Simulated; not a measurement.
# BeTe, r2SCAN: a self-consistent calculation at fixed positions

Program: an electronic-structure code (development build), plane waves with its own PAW datasets. The cell matches entry 9008838 of the Crystallography Open Database, at 1.041 times its volume per atom.

## Input

Lengths are in Å, energies in eV and positions fractional. Keys for the starting density, mixing and convergence are left out.

```yaml
crystal:
  lattice:
    - [0.0, 2.807254, 2.807254]
    - [2.807254, 0.0, 2.807254]
    - [2.807254, 2.807254, 0.0]
  atoms:
    - { symbol: Be, position: [0.0, 0.0, 0.0] }
    - { symbol: Te, position: [0.25, 0.25, 0.25] }
kpoints:
  mp_grid: { grid: [6, 6, 6], shift: [0.0, 0.0, 0.0] }
magnetization:
  spin_polarized: false
scf:
  occupations: { method: fermi_dirac }
  lower_state_search: "off"
hamiltonian:
  pseudopotentials: { kind: paw }
  xc: r2scan
basis:
  ecutwfc: 500
```

## Result

- Free energy: -7089.0798 eV per cell, -3544.5399 eV per atom (its zero depends on the PAW datasets)
- Energy extrapolated to zero smearing: -7089.0798 eV per cell
- Valence electrons: 18
- k-points at the start of the run: 16
- Spin: not polarised

Electrons near each atom are the smooth valence density's integral over a sphere (radii in Å: Be 1.31, Te 1.40). The spheres may overlap, only waves up to 11 Å⁻¹ are summed, and the values aren't ionic charges.

| Atom | Electrons |
|---|---|
| Be 1 | 1.92 |
| Te 2 | 14.32 |

Long-wave Fourier components of the smooth valence density, as its integral over the cell times exp(-iG·r), in electrons:

| h k l | d, Å | Re | Im |
|---|---|---|---|
| 0 0 1 | 3.241 | 0.66 | -10.1 |
| 0 1 0 | 3.241 | 0.66 | -10.1 |
| 1 0 0 | 3.241 | 0.66 | -10.1 |
| 1 1 1 | 3.241 | 0.66 | 10.1 |
| 0 1 1 | 2.807 | -8.43 | 0.00 |
| 1 0 1 | 2.807 | -8.43 | 0.00 |
| 1 1 0 | 2.807 | -8.43 | 0.00 |
| 0 1 -1 | 1.985 | 5.91 | 0.00 |
| 1 0 -1 | 1.985 | 5.91 | 0.00 |
| 1 1 2 | 1.985 | 5.91 | 0.00 |
| 1 -1 0 | 1.985 | 5.91 | 0.00 |
| 1 2 1 | 1.985 | 5.91 | 0.00 |
| 2 1 1 | 1.985 | 5.91 | 0.00 |
| 0 1 2 | 1.693 | -0.11 | 4.62 |

This state isn't known to be the ground state.
